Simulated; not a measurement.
# PdCoO2, PBE0: a self-consistent calculation at fixed positions

Program: an electronic-structure code (development build), plane waves with its own PAW datasets. The cell is strained, with displaced atoms. It was generated, and needn't be a real material.

## Input

Lengths are in Å, energies in eV and positions fractional. Keys for the starting density, mixing and convergence are left out.

```yaml
crystal:
  lattice:
    - [1.374612, 2.389068, -0.033901]
    - [-1.402184, 2.404986, -0.01173]
    - [-0.037255, -1.653208, 5.781881]
  atoms:
    - { symbol: Pd, position: [0.018078, 0.982424, 0.981812], spin: 1.0 }
    - { symbol: Co, position: [0.507082, 0.46226, 0.507125], spin: -3.0 }
    - { symbol: O, position: [0.214539, 0.017595, 0.341353] }
    - { symbol: O, position: [0.930441, 0.877253, 0.694492] }
kpoints:
  mp_grid: { grid: [5, 5, 2], shift: [0, 0, 0] }
magnetization:
  spin_polarized: true
scf:
  occupations: { method: fermi_dirac }
hamiltonian:
  pseudopotentials: { kind: paw }
  xc: pbe0
basis:
  ecutwfc: 420
```

## Result

The hybrid ran on the mesh above. Its free energy and density were then corrected to a 7×7×3 mesh, by adding the change that a PBE run showed between the two meshes.

- Free energy: -13230.7279 eV per cell, -3307.6820 eV per atom (its zero depends on the PAW datasets)
- Valence electrons: 47
- k-points at the start of the run: 26
- Spin: collinear
- Total spin moment of the cell: about 0.0 μB

Electrons near each atom are the smooth valence density's integral over a sphere (radii in Å: Pd 1.40, Co 1.39, O 0.95). The spheres may overlap, only waves up to 11 Å⁻¹ are summed, and the values aren't ionic charges. The spin moments are the program's own, from other spheres that don't overlap.

| Atom | Electrons | Spin moment, μB |
|---|---|---|
| Pd 1 | 18.22 | -0.02 |
| Co 2 | 18.29 | 0.00 |
| O 3 | 5.85 | 0.00 |
| O 4 | 6.05 | 0.00 |

Long-wave Fourier components of the smooth valence density, as its integral over the cell times exp(-iG·r), in electrons:

| h k l | d, Å | Re | Im |
|---|---|---|---|
| 0 0 1 | 5.765 | -4.55 | 3.01 |
| 0 0 2 | 2.883 | 18.1 | 2.65 |
| 0 1 0 | 2.393 | 4.95 | 0.64 |
| 1 1 -1 | 2.380 | 4.23 | -3.72 |
| 1 0 0 | 2.360 | 2.38 | -2.58 |
| 0 1 -1 | 2.323 | 19.1 | 2.89 |
| 1 0 -1 | 2.318 | 22.3 | -3.04 |
| 1 1 0 | 2.298 | 21.0 | 1.80 |
| 1 1 -2 | 2.113 | 11.5 | 0.35 |
| 0 1 1 | 2.112 | 12.6 | 2.61 |
| 1 0 1 | 2.071 | 12.3 | 2.50 |
| 1 0 -2 | 1.988 | -8.43 | -1.56 |
| 0 1 -2 | 1.976 | -6.19 | -6.69 |
| 1 1 1 | 1.952 | -7.69 | 0.78 |

This state isn't known to be the ground state. A hybrid can settle in a wrong state on a partly filled d or f shell, so these values are doubtful.
